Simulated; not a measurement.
# Gd2P2, PBE +U: a self-consistent calculation at fixed positions

Program: an electronic-structure code (development build), plane waves with its own PAW datasets. The cell is a known structure type with other elements put in, at an estimated volume. It was generated, and needn't be a real material.

## Input

Lengths are in Å, energies in eV and positions fractional. Keys for the starting density, mixing and convergence are left out.

```yaml
crystal:
  lattice:
    - [5.7185777, 2.85928885, 2.85928885]
    - [2.85928885, 5.7185777, 2.85928885]
    - [2.85928885, 2.85928885, 5.7185777]
  atoms:
    - { symbol: Gd, position: [0.0, 0.0, 0.0], spin: -0.88 }
    - { symbol: Gd, position: [0.5, 0.5, 0.5], spin: -0.88 }
    - { symbol: P, position: [0.25, 0.25, 0.25] }
    - { symbol: P, position: [0.75, 0.75, 0.75] }
kpoints:
  mp_grid: { grid: [5, 5, 5], shift: [0.5, 0.5, 0.5] }
magnetization:
  spin_polarized: true
scf:
  occupations: { method: fermi_dirac }
hamiltonian:
  pseudopotentials: { kind: paw }
  xc: pbe
  hubbard:
    projectors: all-electron-ortho-atomic
    sites: [{ species: Gd, l: f, u_eff: 2.14 }]
basis:
  ecutwfc: 420
```

## Result

- Free energy: -20182.0857 eV per cell, -5045.5214 eV per atom (its zero depends on the PAW datasets)
- Valence electrons: 46
- Spin: collinear
- Total spin moment of the cell: about -14.0 μB

Electrons near each atom are the smooth valence density's integral over a sphere (radii in Å: Gd 1.40, P 1.39). The spheres may overlap, only waves up to 11 Å⁻¹ are summed, and the values aren't ionic charges. The spin moments are the program's own, from other spheres that don't overlap.

| Atom | Electrons | Spin moment, μB |
|---|---|---|
| Gd 1 | 15.70 | -6.98 |
| Gd 2 | 15.70 | -6.98 |
| P 3 | 4.63 | 0.09 |
| P 4 | 4.63 | 0.09 |

Long-wave Fourier components of the smooth valence density, as its integral over the cell times exp(-iG·r), in electrons:

| h k l | d, Å | Re | Im |
|---|---|---|---|
| 2 2 2 | 3.302 | 17.9 | 0.00 |
| 0 1 1 | 3.302 | 17.9 | 0.00 |
| 1 0 1 | 3.302 | 17.9 | 0.00 |
| 1 1 0 | 3.302 | 17.9 | 0.00 |
| 1 2 1 | 2.859 | 23.2 | 0.00 |
| 1 1 2 | 2.859 | 23.2 | 0.00 |
| 2 1 1 | 2.859 | 23.2 | 0.00 |
| 0 1 -1 | 2.022 | 13.8 | 0.00 |
| 1 0 -1 | 2.022 | 13.8 | 0.00 |
| 1 -1 0 | 2.022 | 13.8 | 0.00 |
| 2 3 3 | 2.022 | 13.8 | 0.00 |
| 3 2 3 | 2.022 | 13.8 | 0.00 |
| 3 3 2 | 2.022 | 13.8 | 0.00 |
| 1 2 3 | 1.724 | 10.2 | 0.00 |

This state isn't known to be the ground state.
